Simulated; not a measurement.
# Zr4B2S2, PBE: a self-consistent calculation at fixed positions

Program: an electronic-structure code (development build), plane waves with its own PAW datasets. The cell is a known structure type with other elements put in, then strained and with its atoms displaced. It was generated, and needn't be a real material.

## Input

Lengths are in Å, energies in eV and positions fractional. Keys for the starting density, mixing and convergence are left out.

```yaml
crystal:
  lattice:
    - [1.64037, 2.915506, 0.037292]
    - [-1.717682, 2.960142, 0.036297]
    - [0.003548, 0.151506, 12.11292]
  atoms:
    - { symbol: Zr, position: [0.315992, 0.316799, 0.104166] }
    - { symbol: Zr, position: [0.618343, 0.666728, 0.593227] }
    - { symbol: Zr, position: [0.321808, 0.332635, 0.371321] }
    - { symbol: Zr, position: [0.64968, 0.626096, 0.917026] }
    - { symbol: B, position: [0.988318, 0.909242, 0.021739] }
    - { symbol: B, position: [0.970481, 0.907462, 0.500501] }
    - { symbol: S, position: [0.582592, 0.766748, 0.235553] }
    - { symbol: S, position: [0.292592, 0.496259, 0.758387] }
kpoints:
  mp_grid: { grid: [6, 6, 2], shift: [0.0, 0.5, 0.0] }
magnetization:
  spin_polarized: false
scf:
  occupations: { method: fermi_dirac }
  lower_state_search: "off"
hamiltonian:
  pseudopotentials: { kind: paw }
  xc: pbe
basis:
  ecutwfc: 420
```

## Result

- Free energy: -18856.1743 eV per cell, -2357.0218 eV per atom (its zero depends on the PAW datasets)
- Energy extrapolated to zero smearing: -18856.1066 eV per cell
- Valence electrons: 66
- k-points at the start of the run: 36
- Spin: not polarised

Electrons near each atom are the smooth valence density's integral over a sphere (radii in Å: Zr 1.40, B 1.15, S 1.32). The spheres may overlap, only waves up to 11 Å⁻¹ are summed, and the values aren't ionic charges.

| Atom | Electrons |
|---|---|
| Zr 1 | 10.86 |
| Zr 2 | 10.41 |
| Zr 3 | 10.30 |
| Zr 4 | 10.40 |
| B 5 | 3.45 |
| B 6 | 3.16 |
| S 7 | 5.87 |
| S 8 | 5.53 |

Long-wave Fourier components of the smooth valence density, as its integral over the cell times exp(-iG·r), in electrons:

| h k l | d, Å | Re | Im |
|---|---|---|---|
| 0 0 1 | 12.110 | 2.37 | -3.57 |
| 0 0 2 | 6.055 | 6.38 | -1.35 |
| 0 0 3 | 4.037 | 2.65 | 2.10 |
| 0 0 4 | 3.027 | -10.2 | -3.14 |
| 0 1 0 | 2.948 | -12.1 | 3.00 |
| 1 1 0 | 2.936 | -8.00 | 0.16 |
| 1 0 0 | 2.882 | -12.3 | -2.73 |
| 0 1 1 | 2.872 | -9.91 | -4.20 |
| 1 1 1 | 2.870 | 6.89 | 5.21 |
| 0 1 -1 | 2.857 | 7.69 | 1.92 |
| 1 1 -1 | 2.837 | -7.96 | -5.70 |
| 1 0 1 | 2.812 | -7.25 | 0.48 |
| 1 0 -1 | 2.795 | 7.73 | -0.52 |
| 1 1 2 | 2.668 | -0.15 | -1.66 |

This state isn't known to be the ground state.
